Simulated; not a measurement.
# N8Ta2Lu2, a composed functional: a self-consistent calculation at fixed positions

Program: an electronic-structure code (development build), plane waves with its own PAW datasets. The cell is a known structure type with other elements put in, at an estimated volume. It was generated, and needn't be a real material.

## Input

Lengths are in Å, energies in eV and positions fractional. Keys for the starting density, mixing and convergence are left out.

```yaml
crystal:
  lattice:
    - [5.321179, 0.0, 0.0]
    - [0.0, 5.508029, 0.0]
    - [-0.544456, 0.0, 5.11151]
  atoms:
    - { symbol: "N", position: [0.0995, 0.0844, 0.2505] }
    - { symbol: "N", position: [0.4005, 0.0844, 0.7495] }
    - { symbol: "N", position: [0.9005, 0.9156, 0.7495] }
    - { symbol: "N", position: [0.5995, 0.9156, 0.2505] }
    - { symbol: "N", position: [0.5018, 0.433, 0.2704] }
    - { symbol: "N", position: [0.9982, 0.433, 0.7296] }
    - { symbol: "N", position: [0.4982, 0.567, 0.7296] }
    - { symbol: "N", position: [0.0018, 0.567, 0.2704] }
    - { symbol: Ta, position: [0.25, 0.3038, 0.0] }
    - { symbol: Ta, position: [0.75, 0.6962, 0.0] }
    - { symbol: Lu, position: [0.25, 0.7681, 0.5] }
    - { symbol: Lu, position: [0.75, 0.2319, 0.5] }
kpoints:
  mp_grid: { grid: [4, 3, 4], shift: [0.5, 0.0, 0.5] }
magnetization:
  spin_polarized: false
scf:
  occupations: { method: fermi_dirac }
  lower_state_search: "off"
hamiltonian:
  pseudopotentials: { kind: paw }
  xc: { exchange: rpw86, correlation: lyp }
basis:
  ecutwfc: 420
```

## Result

- Free energy: -52680.0178 eV per cell, -4390.0015 eV per atom (its zero depends on the PAW datasets)
- Energy extrapolated to zero smearing: -52679.8648 eV per cell
- Valence electrons: 116
- k-points at the start of the run: 16
- Spin: not polarised

Electrons near each atom are the smooth valence density's integral over a sphere (radii in Å: N 1.02, Ta 1.40, Lu 1.40). The spheres may overlap, only waves up to 11 Å⁻¹ are summed, and the values aren't ionic charges.

| Atom | Electrons |
|---|---|
| N 1 | 4.74 |
| N 2 | 4.74 |
| N 3 | 4.74 |
| N 4 | 4.74 |
| N 5 | 4.94 |
| N 6 | 4.94 |
| N 7 | 4.94 |
| N 8 | 4.94 |
| Ta 9 | 11.78 |
| Ta 10 | 11.78 |
| Lu 11 | 23.45 |
| Lu 12 | 23.45 |

Long-wave Fourier components of the smooth valence density, as its integral over the cell times exp(-iG·r), in electrons:

| h k l | d, Å | Re | Im |
|---|---|---|---|
| 0 1 0 | 5.508 | -2.69 | 0.00 |
| 0 0 1 | 5.112 | -25.6 | 0.00 |
| 1 1 0 | 3.816 | 18.4 | 0.00 |
| 1 -1 0 | 3.816 | -18.4 | 0.00 |
| 0 1 1 | 3.747 | -7.87 | 0.00 |
| 0 1 -1 | 3.747 | -7.87 | 0.00 |
| 1 1 -1 | 3.176 | -48.5 | 0.00 |
| 1 -1 -1 | 3.176 | 48.5 | 0.00 |
| 1 1 1 | 2.952 | -45.9 | 0.00 |
| 1 -1 1 | 2.952 | 45.9 | 0.00 |
| 0 2 0 | 2.754 | -26.2 | 0.00 |
| 2 0 0 | 2.646 | -26.8 | 0.00 |
| 0 0 2 | 2.556 | 18.2 | 0.00 |
| 2 0 -1 | 2.458 | 29.6 | 0.00 |

This state isn't known to be the ground state.
